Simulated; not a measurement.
# N2Ti2I2, PBE with spin-orbit coupling: a self-consistent calculation at fixed positions

Program: an electronic-structure code (development build), plane waves with its own PAW datasets. The cell is strained, with displaced atoms. It was generated, and needn't be a real material.

## Input

Lengths are in Å, energies in eV and positions fractional. Keys for the starting density, mixing and convergence are left out.

```yaml
crystal:
  lattice:
    - [3.977427, -0.00741, 0.046031]
    - [-0.006609, 3.596471, 0.020639]
    - [0.104594, 0.052581, 9.077594]
  atoms:
    - { symbol: "N", position: [0.038236, 0.9989, 0.962637] }
    - { symbol: "N", position: [0.454955, 0.461783, 0.009101] }
    - { symbol: Ti, position: [0.987092, 0.545956, 0.077988], spin: 1, spin_axis: [0.01152, 0.00579, 0.99992] }
    - { symbol: Ti, position: [0.54443, 0.988863, 0.92198], spin: 1, spin_axis: [0.01152, 0.00579, 0.99992] }
    - { symbol: I, position: [0.007028, 0.986838, 0.312654] }
    - { symbol: I, position: [0.497634, 0.544213, 0.675939] }
kpoints:
  mp_grid: { grid: [5, 5, 2], shift: [0.0, 0.5, 0.5] }
magnetization:
  noncollinear: true
  spin_orbit: true
scf:
  occupations: { method: fermi_dirac, width: 0.0884 }
hamiltonian:
  pseudopotentials: { kind: paw_fr }
  xc: pbe
basis:
  ecutwfc: 420
```

## Result

- Free energy: -20805.2383 eV per cell, -3467.5397 eV per atom (its zero depends on the PAW datasets)
- Energy extrapolated to zero smearing: -20805.2355 eV per cell
- Valence electrons: 68
- k-points at the start of the run: 50
- Spin: spinor wavefunctions, with every site's spin moment under 0.01 μB

Electrons near each atom are the smooth valence density's integral over a sphere (radii in Å: N 1.02, Ti 1.40, I 1.40). The spheres may overlap, only waves up to 11 Å⁻¹ are summed, and the values aren't ionic charges.

| Atom | Electrons |
|---|---|
| N 1 | 4.94 |
| N 2 | 4.97 |
| Ti 3 | 11.36 |
| Ti 4 | 11.55 |
| I 5 | 15.14 |
| I 6 | 15.12 |

Long-wave Fourier components of the smooth valence density, as its integral over the cell times exp(-iG·r), in electrons:

| h k l | d, Å | Re | Im |
|---|---|---|---|
| 0 0 1 | 9.075 | 15.9 | 0.41 |
| 0 0 2 | 4.538 | 1.08 | 0.19 |
| 1 0 0 | 3.977 | 0.35 | 0.24 |
| 1 0 1 | 3.674 | 0.04 | -27.0 |
| 1 0 -1 | 3.612 | 1.89 | 28.4 |
| 0 1 0 | 3.596 | 0.82 | 6.21 |
| 0 1 1 | 3.357 | -0.32 | -11.6 |
| 0 1 -1 | 3.330 | 1.97 | 11.3 |
| 1 0 2 | 3.026 | -2.01 | 5.58 |
| 0 0 3 | 3.025 | 27.1 | 3.78 |
| 1 0 -2 | 2.957 | -0.53 | -5.04 |
| 0 1 2 | 2.834 | 1.30 | 25.7 |
| 0 1 -2 | 2.803 | -3.95 | -28.4 |
| 1 -1 0 | 2.672 | 11.6 | 0.68 |

This state isn't known to be the ground state.
